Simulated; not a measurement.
# Li2GeTeO6, r2SCAN: a self-consistent calculation at fixed positions

Program: an electronic-structure code (development build), plane waves with its own PAW datasets. The cell is strained, with displaced atoms. It was generated, and needn't be a real material.

## Input

Lengths are in Å, energies in eV and positions fractional. Keys for the starting density, mixing and convergence are left out.

```yaml
crystal:
  lattice:
    - [2.453823, 4.218785, -0.047817]
    - [-2.466989, 4.226386, -0.015753]
    - [-0.026278, -2.85016, 4.782939]
  atoms:
    - { symbol: Li, position: [0.358848, 0.31512, 0.927246] }
    - { symbol: Li, position: [0.020902, 0.011278, 0.033334] }
    - { symbol: Ge, position: [0.506318, 0.474121, 0.517644] }
    - { symbol: Te, position: [0.780566, 0.833307, 0.435972] }
    - { symbol: O, position: [0.943941, 0.583063, 0.772101] }
    - { symbol: O, position: [0.169334, 0.910653, 0.729947] }
    - { symbol: O, position: [0.582822, 0.240687, 0.711748] }
    - { symbol: O, position: [0.113751, 0.463207, 0.270217] }
    - { symbol: O, position: [0.768378, 0.069295, 0.261326] }
    - { symbol: O, position: [0.431883, 0.695561, 0.255003] }
kpoints:
  mp_grid: { grid: [5, 5, 4], shift: [0.5, 0.0, 0.5] }
magnetization:
  spin_polarized: false
scf:
  occupations: { method: fermi_dirac }
  lower_state_search: "off"
hamiltonian:
  pseudopotentials: { kind: paw }
  xc: r2scan
basis:
  ecutwfc: 500
```

## Result

- Free energy: -15117.2939 eV per cell, -1511.7294 eV per atom (its zero depends on the PAW datasets)
- Energy extrapolated to zero smearing: -15117.2939 eV per cell
- Valence electrons: 72
- k-points at the start of the run: 50
- Spin: not polarised

Electrons near each atom are the smooth valence density's integral over a sphere (radii in Å: Li 1.40, Ge 1.40, Te 1.40, O 0.95). The spheres may overlap, only waves up to 11 Å⁻¹ are summed, and the values aren't ionic charges.

| Atom | Electrons |
|---|---|
| Li 1 | 4.02 |
| Li 2 | 3.63 |
| Ge 3 | 14.39 |
| Te 4 | 15.49 |
| O 5 | 5.61 |
| O 6 | 5.77 |
| O 7 | 5.91 |
| O 8 | 5.86 |
| O 9 | 5.87 |
| O 10 | 5.84 |

Long-wave Fourier components of the smooth valence density, as its integral over the cell times exp(-iG·r), in electrons:

| h k l | d, Å | Re | Im |
|---|---|---|---|
| 0 0 1 | 4.761 | -20.7 | -2.88 |
| 0 1 0 | 4.084 | -5.71 | 7.50 |
| 1 1 -1 | 4.066 | -5.33 | -11.5 |
| 1 0 0 | 4.049 | -5.02 | 8.79 |
| 1 0 -1 | 3.680 | 5.80 | -11.5 |
| 0 1 -1 | 3.651 | 0.09 | -5.34 |
| 1 1 0 | 3.611 | 6.74 | 15.4 |
| 1 1 -2 | 2.747 | 7.53 | 12.3 |
| 0 1 1 | 2.741 | 10.1 | -7.14 |
| 1 0 1 | 2.708 | 12.6 | -8.97 |
| 1 -1 0 | 2.460 | 10.3 | 0.83 |
| 1 2 -1 | 2.447 | 8.55 | 0.30 |
| 2 1 -1 | 2.440 | 5.36 | 1.28 |
| 1 0 -2 | 2.391 | -3.87 | 0.99 |

This state isn't known to be the ground state.
